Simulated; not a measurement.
# Se4Nd4, PBE: a self-consistent calculation at fixed positions

Program: an electronic-structure code (development build), plane waves with its own PAW datasets. The cell is strained, with displaced atoms. It was generated, and needn't be a real material.

## Input

Lengths are in Å, energies in eV and positions fractional. Keys for the starting density, mixing and convergence are left out.

```yaml
crystal:
  lattice:
    - [-2.89726, 2.966786, 5.835471]
    - [2.893717, -3.030206, 5.865409]
    - [2.947188, 3.050196, -0.016741]
  atoms:
    - { symbol: Se, position: [0.257208, 0.26271, 0.028914] }
    - { symbol: Se, position: [0.256939, 0.752275, 0.475923] }
    - { symbol: Se, position: [0.755517, 0.255612, 0.502875] }
    - { symbol: Se, position: [0.762941, 0.742295, 0.990298] }
    - { symbol: Nd, position: [0.993199, 0.996648, 0.996239] }
    - { symbol: Nd, position: [0.992725, 0.505682, 0.4917] }
    - { symbol: Nd, position: [0.502148, 0.009285, 0.503937] }
    - { symbol: Nd, position: [0.506414, 0.480513, 0.005594] }
kpoints:
  mp_grid: { grid: [3, 3, 4], shift: [0.0, 0.5, 0.0] }
magnetization:
  spin_polarized: false
scf:
  occupations: { method: fermi_dirac }
  lower_state_search: "off"
hamiltonian:
  pseudopotentials: { kind: paw }
  xc: pbe
basis:
  ecutwfc: 420
```

## Result

- Free energy: -51209.2131 eV per cell, -6401.1516 eV per atom (its zero depends on the PAW datasets)
- Energy extrapolated to zero smearing: -51208.0246 eV per cell
- Valence electrons: 120
- k-points at the start of the run: 19
- Spin: not polarised

Electrons near each atom are the smooth valence density's integral over a sphere (radii in Å: Se 1.40, Nd 1.40). The spheres may overlap, only waves up to 11 Å⁻¹ are summed, and the values aren't ionic charges.

| Atom | Electrons |
|---|---|
| Se 1 | 15.23 |
| Se 2 | 15.17 |
| Se 3 | 15.25 |
| Se 4 | 15.22 |
| Nd 5 | 11.57 |
| Nd 6 | 11.60 |
| Nd 7 | 11.56 |
| Nd 8 | 11.61 |

Long-wave Fourier components of the smooth valence density, as the integral over the cell of the density times exp(-iG·r), in electrons:

| h k l | d, Å | Re | Im |
|---|---|---|---|
| 0 1 0 | 6.809 | -2.13 | -1.43 |
| 1 0 0 | 6.764 | 0.38 | 1.65 |
| 1 1 0 | 5.850 | 0.04 | 2.77 |
| 0 0 1 | 4.239 | -0.08 | -3.68 |
| 1 -1 0 | 4.166 | -0.20 | -3.32 |
| 0 1 -1 | 3.653 | -0.33 | -1.55 |
| 1 0 1 | 3.631 | -4.45 | 0.32 |
| 1 0 -1 | 3.554 | 5.49 | 0.11 |
| 0 1 1 | 3.547 | -2.10 | 0.87 |
| 1 2 0 | 3.542 | 2.47 | -0.31 |
| 2 1 0 | 3.523 | 0.63 | -0.72 |
| 1 1 -1 | 3.445 | -16.5 | 4.07 |
| 1 1 1 | 3.420 | -16.2 | 3.96 |
| 0 2 0 | 3.405 | -16.9 | 2.65 |

This state isn't known to be the ground state. Spin polarisation was switched off, and a magnetic state may lie much lower.
